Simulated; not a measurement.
# Sn3Rh3Er3, LDA: a self-consistent calculation at fixed positions

Program: an electronic-structure code (development build), plane waves with its own PAW datasets. The cell is strained, with displaced atoms. It was generated, and needn't be a real material.

## Input

Lengths are in Å, energies in eV and positions fractional. Keys for the starting density, mixing and convergence are left out.

```yaml
crystal:
  lattice:
    - [7.366432, 0.031956, 0.077704]
    - [-3.655541, 6.640011, -0.123212]
    - [0.038389, -0.048125, 3.631975]
  atoms:
    - { symbol: Sn, position: [0.271231, 0.98373, 0.502495] }
    - { symbol: Sn, position: [0.739272, 0.736048, 0.51085] }
    - { symbol: Sn, position: [0.988879, 0.247136, 0.490569] }
    - { symbol: Rh, position: [0.667581, 0.32565, 0.495361] }
    - { symbol: Rh, position: [0.349361, 0.68942, 0.507331] }
    - { symbol: Er, position: [0.581006, 0.002379, 0.988405] }
    - { symbol: Er, position: [0.404413, 0.408242, 0.990777] }
    - { symbol: Er, position: [0.990232, 0.59691, 0.967191] }
    - { symbol: Rh, position: [0.006416, 0.999036, 0.993231] }
kpoints:
  mp_grid: { grid: [3, 3, 5], shift: [0.0, 0.5, 0.0] }
magnetization:
  spin_polarized: false
scf:
  occupations: { method: cold, width: 0.2748 }
  lower_state_search: "off"
hamiltonian:
  pseudopotentials: { kind: paw }
  xc: lda
basis:
  ecutwfc: 420
```

## Result

- Free energy: -72065.8992 eV per cell, -8007.3221 eV per atom (its zero depends on the PAW datasets)
- Energy extrapolated to zero smearing: -72065.8682 eV per cell
- Valence electrons: 159
- k-points at the start of the run: 23
- Spin: not polarised

Electrons near each atom are the smooth valence density's integral over a sphere (radii in Å: Sn 1.40, Rh 1.40, Er 1.40). The spheres may overlap, only waves up to 11 Å⁻¹ are summed, and the values aren't ionic charges.

| Atom | Electrons |
|---|---|
| Sn 1 | 12.58 |
| Sn 2 | 12.48 |
| Sn 3 | 12.46 |
| Rh 4 | 16.36 |
| Rh 5 | 16.39 |
| Er 6 | 20.25 |
| Er 7 | 20.11 |
| Er 8 | 20.15 |
| Rh 9 | 16.47 |

Long-wave Fourier components of the smooth valence density, as its integral over the cell times exp(-iG·r), in electrons:

| h k l | d, Å | Re | Im |
|---|---|---|---|
| 0 1 0 | 6.654 | 0.93 | 2.15 |
| 1 0 0 | 6.468 | -5.37 | 0.88 |
| 1 -1 0 | 6.420 | -5.72 | -2.97 |
| 1 1 0 | 3.815 | 6.37 | 8.38 |
| 1 -2 0 | 3.785 | -0.42 | 13.5 |
| 2 -1 0 | 3.683 | 10.2 | -14.4 |
| 0 0 1 | 3.631 | 7.66 | 6.45 |
| 0 2 0 | 3.327 | 14.6 | 0.68 |
| 2 0 0 | 3.234 | 22.2 | 5.55 |
| 0 1 -1 | 3.223 | 6.24 | 0.47 |
| 2 -2 0 | 3.210 | 21.2 | 4.58 |
| 1 -1 1 | 3.203 | 9.01 | -3.89 |
| 1 0 1 | 3.174 | 5.86 | -0.83 |
| 1 0 -1 | 3.158 | 5.67 | -3.20 |

This state isn't known to be the ground state.
